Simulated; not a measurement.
# Na2B2F8, PBE: a self-consistent calculation at fixed positions

Program: an electronic-structure code (development build), plane waves with its own PAW datasets. The cell matches entry 9007507 of the Crystallography Open Database, at 1.012 times its volume per atom.

## Input

Lengths are in Å, energies in eV and positions fractional. Keys for the starting density, mixing and convergence are left out.

```yaml
crystal:
  lattice:
    - [3.432516, 3.143879, 0.0]
    - [3.432516, -3.143879, 0.0]
    - [0.0, 0.0, -6.819645]
  atoms:
    - { symbol: Na, position: [0.6552, 0.3448, 0.75] }
    - { symbol: Na, position: [0.3448, 0.6552, 0.25] }
    - { symbol: B, position: [0.1608, 0.8392, 0.75] }
    - { symbol: B, position: [0.8392, 0.1608, 0.25] }
    - { symbol: F, position: [0.292, 0.708, 0.9154] }
    - { symbol: F, position: [0.708, 0.292, 0.4154] }
    - { symbol: F, position: [0.708, 0.292, 0.0846] }
    - { symbol: F, position: [0.292, 0.708, 0.5846] }
    - { symbol: F, position: [0.1956, 0.1332, 0.75] }
    - { symbol: F, position: [0.8044, 0.8668, 0.25] }
    - { symbol: F, position: [0.1332, 0.1956, 0.25] }
    - { symbol: F, position: [0.8668, 0.8044, 0.75] }
kpoints:
  mp_grid: { grid: [4, 4, 3], shift: [0.5, 0.5, 0.5] }
magnetization:
  spin_polarized: false
scf:
  occupations: { method: fermi_dirac }
  lower_state_search: "off"
hamiltonian:
  pseudopotentials: { kind: paw }
  xc: pbe
basis:
  ecutwfc: 420
```

## Result

- Free energy: -9764.7552 eV per cell, -813.7296 eV per atom (its zero depends on the PAW datasets)
- Energy extrapolated to zero smearing: -9764.7552 eV per cell
- Valence electrons: 80
- k-points at the start of the run: 12
- Spin: not polarised

Electrons near each atom are the smooth valence density's integral over a sphere (radii in Å: Na 1.40, B 1.15, F 0.96). The spheres may overlap, only waves up to 11 Å⁻¹ are summed, and the values aren't ionic charges.

| Atom | Electrons |
|---|---|
| Na 1 | 8.25 |
| Na 2 | 8.25 |
| B 3 | 6.22 |
| B 4 | 6.22 |
| F 5 | 6.85 |
| F 6 | 6.85 |
| F 7 | 6.85 |
| F 8 | 6.85 |
| F 9 | 6.85 |
| F 10 | 6.85 |
| F 11 | 6.85 |
| F 12 | 6.85 |

Long-wave Fourier components of the smooth valence density, as its integral over the cell times exp(-iG·r), in electrons:

| h k l | d, Å | Re | Im |
|---|---|---|---|
| 0 1 0 | 4.637 | -0.45 | 0.00 |
| 1 0 0 | 4.637 | -0.45 | 0.00 |
| 0 1 1 | 3.834 | -4.86 | 0.00 |
| 0 1 -1 | 3.834 | 4.86 | 0.00 |
| 1 0 1 | 3.834 | 4.86 | 0.00 |
| 1 0 -1 | 3.834 | -4.86 | 0.00 |
| 1 1 0 | 3.433 | 28.8 | 0.00 |
| 0 0 2 | 3.410 | -28.4 | 0.00 |
| 1 -1 0 | 3.144 | -4.65 | 0.00 |
| 1 -1 1 | 2.855 | 16.6 | 0.00 |
| 1 -1 -1 | 2.855 | -16.6 | 0.00 |
| 0 1 2 | 2.747 | -6.92 | 0.00 |
| 0 1 -2 | 2.747 | -6.92 | 0.00 |
| 1 0 2 | 2.747 | -6.92 | 0.00 |

This state isn't known to be the ground state.
